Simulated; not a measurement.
# C6Sc2Al6, LDA: a self-consistent calculation at fixed positions

Program: an electronic-structure code (development build), plane waves with its own PAW datasets. The cell is disordered. It was generated, and needn't be a real material.

## Input

Lengths are in Å, energies in eV and positions fractional. Keys for the starting density, mixing and convergence are left out.

```yaml
crystal:
  lattice:
    - [6.046089, 1.226541, -0.565454]
    - [0.35466, 4.692101, 1.591864]
    - [1.126729, -0.258328, 5.73401]
  atoms:
    - { symbol: C, position: [0.808601, 0.663471, 0.802272] }
    - { symbol: C, position: [0.405623, 0.957796, 0.363633] }
    - { symbol: C, position: [0.25165, 0.212752, 0.523936] }
    - { symbol: C, position: [0.365904, 0.496303, 0.581108] }
    - { symbol: C, position: [0.999698, 0.279118, 0.235605] }
    - { symbol: C, position: [0.219091, 0.907615, 0.160053] }
    - { symbol: Sc, position: [0.801198, 0.809712, 0.264856] }
    - { symbol: Sc, position: [0.746984, 0.226728, 0.580358] }
    - { symbol: Al, position: [0.066917, 0.84557, 0.866231] }
    - { symbol: Al, position: [0.280627, 0.467715, 0.168147] }
    - { symbol: Al, position: [0.675363, 0.391227, 0.102956] }
    - { symbol: Al, position: [0.467167, 0.11744, 0.964333] }
    - { symbol: Al, position: [0.095766, 0.331005, 0.829009] }
    - { symbol: Al, position: [0.459528, 0.739951, 0.784984] }
kpoints:
  mp_grid: { grid: [3, 4, 3], shift: [0.5, 0.5, 0.5] }
magnetization:
  spin_polarized: false
scf:
  occupations: { method: fermi_dirac }
  lower_state_search: "off"
hamiltonian:
  pseudopotentials: { kind: paw }
  xc: lda
total_charge: 1
basis:
  ecutwfc: 420
```

## Result

- Free energy: -8707.7011 eV per cell, -621.9787 eV per atom (its zero depends on the PAW datasets)
- Energy extrapolated to zero smearing: -8707.6079 eV per cell
- Valence electrons: 63
- k-points at the start of the run: 18
- Spin: not polarised

Electrons near each atom are the smooth valence density's integral over a sphere (radii in Å: C 1.06, Sc 1.40, Al 1.40). The spheres may overlap, only waves up to 11 Å⁻¹ are summed, and the values aren't ionic charges.

| Atom | Electrons |
|---|---|
| C 1 | 3.65 |
| C 2 | 3.51 |
| C 3 | 3.57 |
| C 4 | 3.51 |
| C 5 | 3.52 |
| C 6 | 3.60 |
| Sc 7 | 9.60 |
| Sc 8 | 9.66 |
| Al 9 | 2.66 |
| Al 10 | 2.87 |
| Al 11 | 2.74 |
| Al 12 | 2.77 |
| Al 13 | 2.69 |
| Al 14 | 2.64 |

Long-wave Fourier components of the smooth valence density, as its integral over the cell times exp(-iG·r), in electrons:

| h k l | d, Å | Re | Im |
|---|---|---|---|
| 1 0 0 | 6.031 | 1.18 | 6.96 |
| 0 0 1 | 5.603 | -7.09 | -5.49 |
| 0 1 0 | 4.652 | 3.75 | -2.35 |
| 0 1 1 | 4.187 | 5.78 | 1.76 |
| 1 0 1 | 4.160 | 3.19 | -6.29 |
| 1 1 0 | 4.130 | -2.05 | 0.46 |
| 1 0 -1 | 4.052 | 3.57 | 0.20 |
| 1 1 1 | 3.838 | -4.36 | 4.56 |
| 1 -1 0 | 3.356 | 1.68 | 0.02 |
| 0 1 -1 | 3.177 | -6.57 | 14.0 |
| 1 -1 -1 | 3.144 | 1.97 | 0.69 |
| 2 0 0 | 3.015 | -13.9 | 8.00 |
| 1 1 -1 | 2.974 | -1.92 | -7.84 |
| 2 1 0 | 2.817 | -7.57 | -0.82 |

This state isn't known to be the ground state.
